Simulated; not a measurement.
# Nb2Ge2Pt2, PBE with spin-orbit coupling: a self-consistent calculation at fixed positions

Program: an electronic-structure code (development build), plane waves with its own PAW datasets. The cell is a known structure type with other elements put in, at an estimated volume. It was generated, and needn't be a real material.

## Input

Lengths are in Å, energies in eV and positions fractional. Keys for the starting density, mixing and convergence are left out.

```yaml
crystal:
  lattice:
    - [-2.08399611, 3.46069632, 3.61885228]
    - [4.16799121, 0.0, 0.0]
    - [2.08399611, 3.46069632, -3.61885228]
  atoms:
    - { symbol: Nb, position: [0.2031, 0.7031, 0.7969], spin: 1, spin_axis: [0.38425, 0.63808, -0.66724] }
    - { symbol: Nb, position: [0.6375, 0.6375, 0.3625], spin: 1, spin_axis: [0.38425, 0.63808, -0.66724] }
    - { symbol: Ge, position: [0.6082, 0.3287, 0.9508] }
    - { symbol: Ge, position: [0.0492, 0.3287, 0.3918] }
    - { symbol: Pt, position: [0.208, 0.9995, 0.209] }
    - { symbol: Pt, position: [0.791, 0.9995, 0.792] }
kpoints:
  mp_grid: { grid: [4, 5, 4], shift: [0.5, 0.0, 0.5] }
magnetization:
  noncollinear: true
  spin_orbit: true
scf:
  occupations: { method: cold, width: 0.0213 }
hamiltonian:
  pseudopotentials: { kind: paw_fr }
  xc: pbe
basis:
  ecutwfc: 420
```

## Result

- Free energy: -42814.5407 eV per cell, -7135.7568 eV per atom (its zero depends on the PAW datasets)
- Energy extrapolated to zero smearing: -42814.5406 eV per cell
- Valence electrons: 90
- k-points at the start of the run: 80
- Spin: spinor wavefunctions
- Total spin moment of the cell: about (0.0, 0.0, 0.0) μB

Electrons near each atom are the smooth valence density's integral over a sphere (radii in Å: Nb 1.40, Ge 1.40, Pt 1.40). The spheres may overlap, only waves up to 11 Å⁻¹ are summed, and the values aren't ionic charges. The spin moments are the program's own, under a smooth weight round each atom that overlaps its neighbours', so an atom can show some of a neighbour's spin and they needn't add up to the total.

| Atom | Electrons | Spin moment (x, y, z), μB |
|---|---|---|
| Nb 1 | 11.07 | 0.02, 0.00, 0.00 |
| Nb 2 | 11.06 | 0.00, 0.00, 0.00 |
| Ge 3 | 13.38 | 0.00, 0.00, 0.00 |
| Ge 4 | 13.38 | 0.00, 0.00, 0.00 |
| Pt 5 | 17.23 | 0.00, 0.00, 0.00 |
| Pt 6 | 17.23 | 0.00, 0.00, 0.00 |

Long-wave Fourier components of the smooth valence density, as its integral over the cell times exp(-iG·r), in electrons:

| h k l | d, Å | Re | Im |
|---|---|---|---|
| 0 0 1 | 5.002 | 6.12 | -1.94 |
| 1 0 0 | 5.002 | 6.12 | 1.94 |
| 1 0 -1 | 3.619 | 5.55 | 5.47 |
| 1 -1 -1 | 3.612 | 7.52 | -4.78 |
| 0 1 0 | 3.612 | 7.52 | -4.79 |
| 0 1 1 | 3.571 | 2.55 | 0.00 |
| 1 -1 0 | 3.571 | 2.55 | 0.00 |
| 1 0 1 | 3.461 | -25.0 | 0.00 |
| 1 -1 -2 | 2.542 | 10.1 | -4.98 |
| 2 -1 -1 | 2.542 | 10.1 | -4.98 |
| 0 1 -1 | 2.542 | 10.1 | -4.98 |
| 1 1 0 | 2.542 | 10.1 | -4.98 |
| 0 0 2 | 2.501 | -11.8 | 21.7 |
| 2 0 0 | 2.501 | -11.8 | -21.7 |

This state isn't known to be the ground state.
